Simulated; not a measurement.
# NH3, PBEsol: a self-consistent calculation at fixed positions

Program: an electronic-structure code (development build), plane waves with its own PAW datasets. The system is an isolated atom, molecule or cluster in a periodic box.

## Input

Lengths are in Å, energies in eV and positions fractional. Keys for the starting density, mixing and convergence are left out.

```yaml
crystal:
  lattice:
    - [9.133704, 0.0, 0.0]
    - [0.0, 9.218512, 0.0]
    - [0.0, 0.0, 9.214969]
  atoms:
    - { symbol: "N", position: [0.478553436, 0.471922545, 0.478722148] }
    - { symbol: H, position: [0.42915513, 0.574792999, 0.510310722] }
    - { symbol: H, position: [0.57084487, 0.497135155, 0.425370477] }
    - { symbol: H, position: [0.50270894, 0.425207001, 0.574629523] }
kpoints:
  mp_grid: { grid: [1, 1, 1], shift: [0.0, 0.0, 0.0] }
magnetization:
  spin_polarized: false
scf:
  occupations: { method: fermi_dirac }
  lower_state_search: "off"
hamiltonian:
  pseudopotentials: { kind: paw }
  xc: pbesol
basis:
  ecutwfc: 420
```

## Result

- Free energy: -426.4122 eV per cell, -106.6031 eV per atom (its zero depends on the PAW datasets)
- Energy extrapolated to zero smearing: -426.4122 eV per cell
- Valence electrons: 8
- k-points at the start of the run: 1
- Spin: not polarised

Electrons near each atom are the smooth valence density's integral over a sphere (radii in Å: N 1.02, H 0.66). The spheres may overlap, only waves up to 11 Å⁻¹ are summed, and the values aren't ionic charges.

| Atom | Electrons |
|---|---|
| N 1 | 5.38 |
| H 2 | 0.84 |
| H 3 | 0.98 |
| H 4 | 0.98 |

Long-wave Fourier components of the smooth valence density, as its integral over the cell times exp(-iG·r), in electrons:

| h k l | d, Å | Re | Im |
|---|---|---|---|
| 0 1 0 | 9.219 | -7.36 | -0.96 |
| 0 0 1 | 9.215 | -7.40 | -0.68 |
| 1 0 0 | 9.134 | -7.40 | -0.73 |
| 0 1 1 | 6.517 | 6.77 | 1.54 |
| 0 1 -1 | 6.517 | 6.86 | 0.21 |
| 1 1 0 | 6.488 | 6.79 | 1.58 |
| 1 -1 0 | 6.488 | 6.83 | -0.28 |
| 1 0 1 | 6.487 | 6.86 | 1.32 |
| 1 0 -1 | 6.487 | 6.84 | 0.10 |
| 1 1 1 | 5.305 | -6.28 | -2.04 |
| 1 1 -1 | 5.305 | -6.33 | -0.91 |
| 1 -1 1 | 5.305 | -6.38 | -0.42 |
| 1 -1 -1 | 5.305 | -6.29 | 0.84 |
| 0 2 0 | 4.609 | 5.75 | 1.62 |

This state isn't known to be the ground state.
